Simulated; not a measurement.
# Se2Ta, HSE06 with spin-orbit coupling: a self-consistent calculation at fixed positions

Program: an electronic-structure code (development build), plane waves with its own PAW datasets. The cell matches entry 4031648 of the Crystallography Open Database, at 0.980 times its volume per atom.

## Input

Lengths are in Å, energies in eV and positions fractional. Keys for the starting density, mixing and convergence are left out.

```yaml
crystal:
  lattice:
    - [3.413768, 0.0, 0.0]
    - [-1.706884, 2.956411, 0.0]
    - [0.0, -1.970937, 6.360048]
  atoms:
    - { symbol: Se, position: [0.25, 0.5, 0.75] }
    - { symbol: Se, position: [0.75, 0.5, 0.25] }
    - { symbol: Ta, position: [0.0, 0.0, 0.0] }
kpoints:
  mp_grid: { grid: [4, 4, 2], shift: [0, 0, 0] }
magnetization:
  noncollinear: true
  spin_orbit: true
scf:
  occupations: { method: fermi_dirac }
hamiltonian:
  pseudopotentials: { kind: paw_fr }
  xc: hse06
basis:
  ecutwfc: 420
```

## Result

The hybrid ran on the mesh above. Its free energy and density were then corrected to a 6×6×3 mesh, by adding the change that a PBE run showed between the two meshes.

- Free energy: -20879.7106 eV per cell, -6959.9035 eV per atom (its zero depends on the PAW datasets)
- Valence electrons: 45
- k-points at the start of the run: 14
- Spin: spinor wavefunctions, with every site's spin moment under 0.01 μB

Electrons near each atom are the smooth valence density's integral over a sphere (radii in Å: Se 1.40, Ta 1.40). The spheres may overlap, only waves up to 11 Å⁻¹ are summed, and the values aren't ionic charges.

| Atom | Electrons |
|---|---|
| Se 1 | 15.29 |
| Se 2 | 15.29 |
| Ta 3 | 11.39 |

Long-wave Fourier components of the smooth valence density, as its integral over the cell times exp(-iG·r), in electrons:

| h k l | d, Å | Re | Im |
|---|---|---|---|
| 0 0 1 | 6.360 | 10.9 | 0.00 |
| 0 0 2 | 3.180 | -15.7 | 0.00 |
| 0 1 -1 | 2.921 | 6.32 | 0.00 |
| 1 0 0 | 2.921 | 6.32 | 0.00 |
| 1 -1 0 | 2.921 | 6.32 | 0.00 |
| 1 0 -1 | 2.824 | -14.9 | 0.00 |
| 1 -1 1 | 2.824 | -14.9 | 0.00 |
| 0 1 0 | 2.824 | -14.9 | 0.00 |
| 0 1 -2 | 2.513 | 24.2 | 0.00 |
| 1 0 1 | 2.513 | 24.2 | 0.00 |
| 1 -1 -1 | 2.513 | 24.2 | 0.00 |
| 0 1 1 | 2.337 | 4.49 | 0.00 |
| 1 0 -2 | 2.337 | 4.49 | 0.00 |
| 1 -1 2 | 2.337 | 4.49 | 0.00 |

This state isn't known to be the ground state.
